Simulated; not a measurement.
# N3Lu3Si, r2SCAN: a self-consistent calculation at fixed positions

Program: an electronic-structure code (development build), plane waves with its own PAW datasets. The cell is a known structure type with other elements put in, then strained and with its atoms displaced. It was generated, and needn't be a real material.

## Input

Lengths are in Å, energies in eV and positions fractional. Keys for the starting density, mixing and convergence are left out.

```yaml
crystal:
  lattice:
    - [3.551146, -0.040654, -0.017593]
    - [-0.040654, 3.554315, 0.049688]
    - [-0.040711, 0.114983, 8.207662]
  atoms:
    - { symbol: "N", position: [0.988523, 0.008167, 0.318822] }
    - { symbol: "N", position: [0.993154, 0.000422, 0.668824] }
    - { symbol: Lu, position: [0.497402, 0.50058, 0.280126] }
    - { symbol: Lu, position: [0.502403, 0.508537, 0.721594] }
    - { symbol: "N", position: [0.500192, 0.485793, 0.995384] }
    - { symbol: Lu, position: [0.015959, 0.985987, 0.995495] }
    - { symbol: Si, position: [0.996908, 0.995047, 0.502323] }
kpoints:
  mp_grid: { grid: [5, 5, 3], shift: [0.5, 0.5, 0.5] }
magnetization:
  spin_polarized: false
scf:
  occupations: { method: gaussian, width: 0.0996 }
  lower_state_search: "off"
hamiltonian:
  pseudopotentials: { kind: paw }
  xc: r2scan
basis:
  ecutwfc: 500
```

## Result

- Free energy: -46029.7707 eV per cell, -6575.6815 eV per atom (its zero depends on the PAW datasets)
- Energy extrapolated to zero smearing: -46029.7660 eV per cell
- Valence electrons: 94
- k-points at the start of the run: 38
- Spin: not polarised

Electrons near each atom are the smooth valence density's integral over a sphere (radii in Å: N 1.02, Lu 1.40, Si 1.40). The spheres may overlap, only waves up to 11 Å⁻¹ are summed, and the values aren't ionic charges.

| Atom | Electrons |
|---|---|
| N 1 | 5.17 |
| N 2 | 5.33 |
| Lu 3 | 22.94 |
| Lu 4 | 22.99 |
| N 5 | 4.83 |
| Lu 6 | 22.90 |
| Si 7 | 6.68 |

Long-wave Fourier components of the smooth valence density, as its integral over the cell times exp(-iG·r), in electrons:

| h k l | d, Å | Re | Im |
|---|---|---|---|
| 0 0 1 | 8.205 | 11.9 | 0.73 |
| 0 0 2 | 4.103 | -15.9 | 1.33 |
| 0 1 0 | 3.553 | -13.4 | 2.22 |
| 1 0 0 | 3.550 | -13.5 | -1.42 |
| 0 1 1 | 3.294 | 15.1 | 1.40 |
| 1 0 -1 | 3.270 | 16.5 | -2.28 |
| 1 0 1 | 3.247 | 15.7 | -1.73 |
| 0 1 -1 | 3.228 | 17.2 | 0.79 |
| 0 0 3 | 2.735 | 41.9 | 2.20 |
| 0 1 2 | 2.723 | 40.5 | 0.46 |
| 1 0 -2 | 2.697 | 39.6 | -1.85 |
| 1 0 2 | 2.672 | 39.8 | -1.76 |
| 0 1 -2 | 2.649 | 39.0 | 0.38 |
| 1 -1 0 | 2.540 | 55.7 | -1.75 |

This state isn't known to be the ground state.
